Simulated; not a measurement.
# ZrRb2Cl6, r2SCAN: a self-consistent calculation at fixed positions

Program: an electronic-structure code (development build), plane waves with its own PAW datasets. The cell is strained, with displaced atoms. It was generated, and needn't be a real material.

## Input

Lengths are in Å, energies in eV and positions fractional. Keys for the starting density, mixing and convergence are left out.

```yaml
crystal:
  lattice:
    - [-0.145452, 5.027684, 5.060355]
    - [4.976247, -0.092911, 5.007814]
    - [5.036193, 5.035089, -0.152857]
  atoms:
    - { symbol: Zr, position: [0.004355, 0.991657, 0.005944] }
    - { symbol: Rb, position: [0.247471, 0.261702, 0.240419] }
    - { symbol: Rb, position: [0.745564, 0.751129, 0.747264] }
    - { symbol: Cl, position: [0.753556, 0.237428, 0.240332] }
    - { symbol: Cl, position: [0.244779, 0.751577, 0.22965] }
    - { symbol: Cl, position: [0.245369, 0.766414, 0.747793] }
    - { symbol: Cl, position: [0.75954, 0.245682, 0.759064] }
    - { symbol: Cl, position: [0.244747, 0.235496, 0.760041] }
    - { symbol: Cl, position: [0.771592, 0.747822, 0.245915] }
kpoints:
  mp_grid: { grid: [3, 3, 3], shift: [0.5, 0.0, 0.0] }
magnetization:
  spin_polarized: false
scf:
  occupations: { method: cold, width: 0.2852 }
  lower_state_search: "off"
hamiltonian:
  pseudopotentials: { kind: paw }
  xc: r2scan
basis:
  ecutwfc: 500
```

## Result

- Free energy: -17272.5131 eV per cell, -1919.1681 eV per atom (its zero depends on the PAW datasets)
- Energy extrapolated to zero smearing: -17272.5131 eV per cell
- Valence electrons: 72
- k-points at the start of the run: 14
- Spin: not polarised

Electrons near each atom are the smooth valence density's integral over a sphere (radii in Å: Zr 1.40, Rb 1.40, Cl 1.28). The spheres may overlap, only waves up to 11 Å⁻¹ are summed, and the values aren't ionic charges.

| Atom | Electrons |
|---|---|
| Zr 1 | 10.02 |
| Rb 2 | 7.44 |
| Rb 3 | 7.44 |
| Cl 4 | 6.27 |
| Cl 5 | 6.30 |
| Cl 6 | 6.27 |
| Cl 7 | 6.26 |
| Cl 8 | 6.26 |
| Cl 9 | 6.27 |

Long-wave Fourier components of the smooth valence density, as the integral over the cell of the density times exp(-iG·r), in electrons:

| h k l | d, Å | Re | Im |
|---|---|---|---|
| 0 0 1 | 5.959 | 11.7 | -0.23 |
| 1 0 0 | 5.948 | 11.2 | -0.30 |
| 0 1 0 | 5.867 | 10.7 | 0.47 |
| 1 1 1 | 5.726 | 12.9 | -0.02 |
| 1 1 0 | 5.107 | 7.03 | 0.30 |
| 1 0 1 | 5.077 | 7.03 | -1.94 |
| 0 1 1 | 5.075 | 6.97 | 0.74 |
| 1 0 -1 | 3.675 | 8.47 | 0.06 |
| 0 1 -1 | 3.637 | 8.35 | -1.00 |
| 1 -1 0 | 3.621 | 8.29 | -0.78 |
| 2 1 1 | 3.564 | 8.47 | 0.87 |
| 1 1 2 | 3.558 | 8.50 | -1.20 |
| 1 2 1 | 3.529 | 8.32 | -0.03 |
| 1 1 -1 | 3.123 | 4.37 | 0.37 |

This state isn't known to be the ground state.
